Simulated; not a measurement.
# Se4Au4, a composed functional: a self-consistent calculation at fixed positions

Program: an electronic-structure code (development build), plane waves with its own PAW datasets. The cell matches entry 1510297 of the Crystallography Open Database, at 0.975 times its volume per atom.

## Input

Lengths are in Å, energies in eV and positions fractional. Keys for the starting density, mixing and convergence are left out.

```yaml
crystal:
  lattice:
    - [0.0, 3.65849, 0.0]
    - [6.048902, -1.829245, 0.0]
    - [1.902137, 0.0, -8.141746]
  atoms:
    - { symbol: Se, position: [0.329, 0.658, 0.313] }
    - { symbol: Se, position: [0.671, 0.342, 0.687] }
    - { symbol: Se, position: [0.393, 0.786, 0.725] }
    - { symbol: Se, position: [0.607, 0.214, 0.275] }
    - { symbol: Au, position: [0.3547, 0.7094, 0.0192] }
    - { symbol: Au, position: [0.6453, 0.2906, 0.9808] }
    - { symbol: Au, position: [0.0335, 0.067, 0.7039] }
    - { symbol: Au, position: [0.9665, 0.933, 0.2961] }
kpoints:
  mp_grid: { grid: [5, 3, 3], shift: [0.5, 0.0, 0.5] }
magnetization:
  spin_polarized: false
scf:
  occupations: { method: cold, width: 0.0725 }
  lower_state_search: "off"
hamiltonian:
  pseudopotentials: { kind: paw }
  xc: { exchange: pbe, correlation: lda }
total_charge: -1
basis:
  ecutwfc: 420
```

## Result

- Free energy: -74986.0519 eV per cell, -9373.2565 eV per atom (its zero depends on the PAW datasets)
- Energy extrapolated to zero smearing: -74986.0515 eV per cell
- Valence electrons: 141
- k-points at the start of the run: 23
- Spin: not polarised

Electrons near each atom are the smooth valence density's integral over a sphere (radii in Å: Se 1.40, Au 1.40). The spheres may overlap, only waves up to 11 Å⁻¹ are summed, and the values aren't ionic charges.

| Atom | Electrons |
|---|---|
| Se 1 | 15.32 |
| Se 2 | 15.32 |
| Se 3 | 15.31 |
| Se 4 | 15.31 |
| Au 5 | 18.01 |
| Au 6 | 18.01 |
| Au 7 | 18.14 |
| Au 8 | 18.14 |

Long-wave Fourier components of the smooth valence density, as its integral over the cell times exp(-iG·r), in electrons:

| h k l | d, Å | Re | Im |
|---|---|---|---|
| 0 0 1 | 8.142 | 8.71 | 0.00 |
| 0 1 0 | 5.890 | 12.6 | 0.00 |
| 0 1 1 | 5.390 | -0.50 | 0.00 |
| 0 1 -1 | 4.328 | -20.7 | 0.00 |
| 0 0 2 | 4.071 | -38.1 | 0.00 |
| 0 1 2 | 3.775 | -30.7 | 0.00 |
| 1 0 0 | 3.494 | -20.3 | 0.00 |
| 1 -1 0 | 3.494 | -20.3 | 0.00 |
| 1 0 1 | 3.292 | -17.3 | 0.00 |
| 1 -1 -1 | 3.292 | -17.3 | 0.00 |
| 1 0 -1 | 3.135 | -12.9 | 0.00 |
| 1 -1 1 | 3.135 | -12.9 | 0.00 |
| 0 1 -2 | 3.041 | -14.0 | 0.00 |
| 0 2 1 | 2.996 | -30.7 | 0.00 |

This state isn't known to be the ground state.
